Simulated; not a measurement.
# C4O8, a composed functional: a self-consistent calculation at fixed positions

Program: an electronic-structure code (development build), plane waves with its own PAW datasets. The cell is strained, with displaced atoms. It was generated, and needn't be a real material.

## Input

Lengths are in Å, energies in eV and positions fractional. Keys for the starting density, mixing and convergence are left out.

```yaml
crystal:
  lattice:
    - [5.72527722, 0.0307433, 0.04049828]
    - [0.0307433, 5.83568876, 0.05463287]
    - [0.04049828, 0.05463287, 5.70521946]
  atoms:
    - { symbol: C, position: [0.99178216, 0.00153641, 0.99892084] }
    - { symbol: C, position: [0.50222437, 0.98847474, 0.49013031] }
    - { symbol: C, position: [0.48130381, 0.51015739, 0.98077769] }
    - { symbol: C, position: [0.01056961, 0.49875438, 0.48883874] }
    - { symbol: O, position: [0.10265355, 0.09739216, 0.11490413] }
    - { symbol: O, position: [0.39250531, 0.8868326, 0.61323317] }
    - { symbol: O, position: [0.61252832, 0.40629827, 0.88770013] }
    - { symbol: O, position: [0.87609899, 0.58485625, 0.38576517] }
    - { symbol: O, position: [0.8938442, 0.89151671, 0.89857659] }
    - { symbol: O, position: [0.5875343, 0.10416977, 0.39715087] }
    - { symbol: O, position: [0.38219776, 0.61295857, 0.13261172] }
    - { symbol: O, position: [0.11982794, 0.34876777, 0.60932754] }
kpoints:
  mp_grid: { grid: [3, 3, 3], shift: [0.0, 0.0, 0.5] }
magnetization:
  spin_polarized: false
scf:
  occupations: { method: methfessel_paxton, width: 0.0422 }
  lower_state_search: "off"
hamiltonian:
  pseudopotentials: { kind: paw }
  xc: { exchange: r2scan, correlation: pbesol }
basis:
  ecutwfc: 500
```

## Result

- Free energy: -5558.7256 eV per cell, -463.2271 eV per atom (its zero depends on the PAW datasets)
- Energy extrapolated to zero smearing: -5558.7256 eV per cell
- Valence electrons: 64
- k-points at the start of the run: 14
- Spin: not polarised

Electrons near each atom are the smooth valence density's integral over a sphere (radii in Å: C 1.06, O 0.95). The spheres may overlap, only waves up to 11 Å⁻¹ are summed, and the values aren't ionic charges.

| Atom | Electrons |
|---|---|
| C 1 | 7.13 |
| C 2 | 7.43 |
| C 3 | 6.18 |
| C 4 | 5.90 |
| O 5 | 6.22 |
| O 6 | 6.21 |
| O 7 | 6.17 |
| O 8 | 6.17 |
| O 9 | 6.32 |
| O 10 | 6.46 |
| O 11 | 5.99 |
| O 12 | 5.85 |

Long-wave Fourier components of the smooth valence density, as its integral over the cell times exp(-iG·r), in electrons:

| h k l | d, Å | Re | Im |
|---|---|---|---|
| 0 1 0 | 5.835 | 0.70 | -0.26 |
| 1 0 0 | 5.725 | -0.60 | -1.01 |
| 0 0 1 | 5.704 | -0.54 | -0.71 |
| 0 1 1 | 4.118 | 0.60 | 2.27 |
| 1 1 0 | 4.108 | 0.18 | -2.68 |
| 1 0 1 | 4.069 | 1.50 | 0.37 |
| 1 -1 0 | 4.065 | 1.37 | 0.79 |
| 0 1 -1 | 4.041 | -0.71 | 1.17 |
| 1 0 -1 | 4.013 | 2.17 | 1.09 |
| 1 1 1 | 3.371 | 27.0 | 2.08 |
| 1 -1 -1 | 3.315 | 25.3 | -1.78 |
| 1 -1 1 | 3.305 | 25.1 | 1.29 |
| 1 1 -1 | 3.297 | 26.0 | 1.56 |
| 0 2 0 | 2.917 | 15.0 | 0.39 |

This state isn't known to be the ground state.
